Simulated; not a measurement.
# CdGaC2O6, r2SCANh: a self-consistent calculation at fixed positions

Program: an electronic-structure code (development build), plane waves with its own PAW datasets. The cell is a known structure type with other elements put in, then strained and with its atoms displaced. It was generated, and needn't be a real material.

## Input

Lengths are in Å, energies in eV and positions fractional. Keys for the starting density, mixing and convergence are left out.

```yaml
crystal:
  lattice:
    - [2.472471, 4.247287, -0.070026]
    - [-2.442494, 4.229979, -0.075303]
    - [-0.004233, -2.917331, 5.364798]
  atoms:
    - { symbol: Cd, position: [0.991783, 0.989833, 0.991595] }
    - { symbol: Ga, position: [0.500115, 0.460012, 0.487276] }
    - { symbol: C, position: [0.273598, 0.245355, 0.748023] }
    - { symbol: C, position: [0.741729, 0.777401, 0.250427] }
    - { symbol: O, position: [0.777157, 0.760674, 0.838332] }
    - { symbol: O, position: [0.280308, 0.762434, 0.812973] }
    - { symbol: O, position: [0.752193, 0.306669, 0.83901] }
    - { symbol: O, position: [0.257809, 0.21568, 0.163169] }
    - { symbol: O, position: [0.688415, 0.233707, 0.188154] }
    - { symbol: O, position: [0.248822, 0.708045, 0.167481] }
kpoints:
  mp_grid: { grid: [3, 3, 2], shift: [0, 0, 0] }
magnetization:
  spin_polarized: false
scf:
  occupations: { method: gaussian, width: 0.0195 }
hamiltonian:
  pseudopotentials: { kind: paw }
  xc: r2scanh
basis:
  ecutwfc: 500
```

## Result

The hybrid ran on the mesh above. Its free energy and density were then corrected to a 5×5×4 mesh, by adding the change that an r2SCAN run showed between the two meshes.

- Free energy: -15931.6494 eV per cell, -1593.1649 eV per atom (its zero depends on the PAW datasets)
- Valence electrons: 77
- k-points at the start of the run: 10
- Spin: not polarised

Electrons near each atom are the smooth valence density's integral over a sphere (radii in Å: Cd 1.40, Ga 1.40, C 1.06, O 0.95). The spheres may overlap, only waves up to 11 Å⁻¹ are summed, and the values aren't ionic charges.

| Atom | Electrons |
|---|---|
| Cd 1 | 22.12 |
| Ga 2 | 11.81 |
| C 3 | 2.70 |
| C 4 | 2.72 |
| O 5 | 5.82 |
| O 6 | 5.63 |
| O 7 | 5.65 |
| O 8 | 5.66 |
| O 9 | 5.59 |
| O 10 | 5.68 |

Long-wave Fourier components of the smooth valence density, as its integral over the cell times exp(-iG·r), in electrons:

| h k l | d, Å | Re | Im |
|---|---|---|---|
| 0 0 1 | 5.314 | 21.6 | -0.16 |
| 1 1 -1 | 4.130 | 4.41 | -0.69 |
| 1 0 0 | 4.104 | 2.68 | 0.45 |
| 0 1 0 | 4.077 | 5.41 | -1.28 |
| 1 0 -1 | 3.784 | 27.4 | -2.34 |
| 0 1 -1 | 3.772 | 28.7 | 3.35 |
| 1 1 0 | 3.689 | 28.1 | 5.61 |
| 1 1 -2 | 2.954 | 16.7 | -0.57 |
| 1 0 1 | 2.890 | 17.3 | 3.49 |
| 0 1 1 | 2.876 | 16.0 | 3.23 |
| 0 0 2 | 2.657 | 3.64 | 2.83 |
| 1 0 -2 | 2.572 | 13.9 | -0.12 |
| 0 1 -2 | 2.572 | 9.26 | -0.58 |
| 1 1 1 | 2.506 | 9.56 | -0.34 |

This state isn't known to be the ground state.
